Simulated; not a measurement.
# Br2F2Ba2, r2SCAN: a self-consistent calculation at fixed positions

Program: an electronic-structure code (development build), plane waves with its own PAW datasets. The cell is a known structure type with other elements put in, then strained and with its atoms displaced. It was generated, and needn't be a real material.

## Input

Lengths are in Å, energies in eV and positions fractional. Keys for the starting density, mixing and convergence are left out.

```yaml
crystal:
  lattice:
    - [4.492877, -0.02421, -0.001222]
    - [-0.02421, 4.465314, -0.000322]
    - [-0.002006, -0.000528, 7.351707]
  atoms:
    - { symbol: Br, position: [0.233059, 0.277091, 0.644368] }
    - { symbol: Br, position: [0.759017, 0.745125, 0.361196] }
    - { symbol: F, position: [0.741254, 0.244714, 0.01034] }
    - { symbol: F, position: [0.249628, 0.760591, 0.993779] }
    - { symbol: Ba, position: [0.252602, 0.254799, 0.20413] }
    - { symbol: Ba, position: [0.773307, 0.737055, 0.797663] }
kpoints:
  mp_grid: { grid: [4, 4, 3], shift: [0.5, 0.5, 0.0] }
magnetization:
  spin_polarized: false
scf:
  occupations: { method: gaussian, width: 0.1032 }
  lower_state_search: "off"
hamiltonian:
  pseudopotentials: { kind: paw }
  xc: r2scan
basis:
  ecutwfc: 500
```

## Result

- Free energy: -19148.7921 eV per cell, -3191.4654 eV per atom (its zero depends on the PAW datasets)
- Energy extrapolated to zero smearing: -19148.7921 eV per cell
- Valence electrons: 48
- k-points at the start of the run: 24
- Spin: not polarised

Electrons near each atom are the smooth valence density's integral over a sphere (radii in Å: Br 1.40, F 0.96, Ba 1.40). The spheres may overlap, only waves up to 11 Å⁻¹ are summed, and the values aren't ionic charges.

| Atom | Electrons |
|---|---|
| Br 1 | 6.18 |
| Br 2 | 6.17 |
| F 3 | 6.73 |
| F 4 | 6.73 |
| Ba 5 | 7.33 |
| Ba 6 | 7.34 |

Long-wave Fourier components of the smooth valence density, as its integral over the cell times exp(-iG·r), in electrons:

| h k l | d, Å | Re | Im |
|---|---|---|---|
| 0 0 1 | 7.352 | 10.5 | -0.07 |
| 1 0 0 | 4.493 | 1.21 | -0.05 |
| 0 1 0 | 4.465 | -0.97 | 0.04 |
| 1 0 -1 | 3.834 | 1.72 | -1.06 |
| 1 0 1 | 3.833 | -2.85 | 0.86 |
| 0 1 -1 | 3.817 | 4.61 | 0.60 |
| 0 1 1 | 3.816 | -2.64 | -0.80 |
| 0 0 2 | 3.676 | 2.66 | -0.17 |
| 1 -1 0 | 3.184 | 2.42 | -0.71 |
| 1 1 0 | 3.150 | -2.47 | 0.84 |
| 1 -1 -1 | 2.922 | -12.5 | -1.06 |
| 1 -1 1 | 2.922 | -12.5 | -0.98 |
| 1 1 -1 | 2.896 | 12.5 | 0.27 |
| 1 1 1 | 2.895 | 12.4 | -0.10 |

This state isn't known to be the ground state.
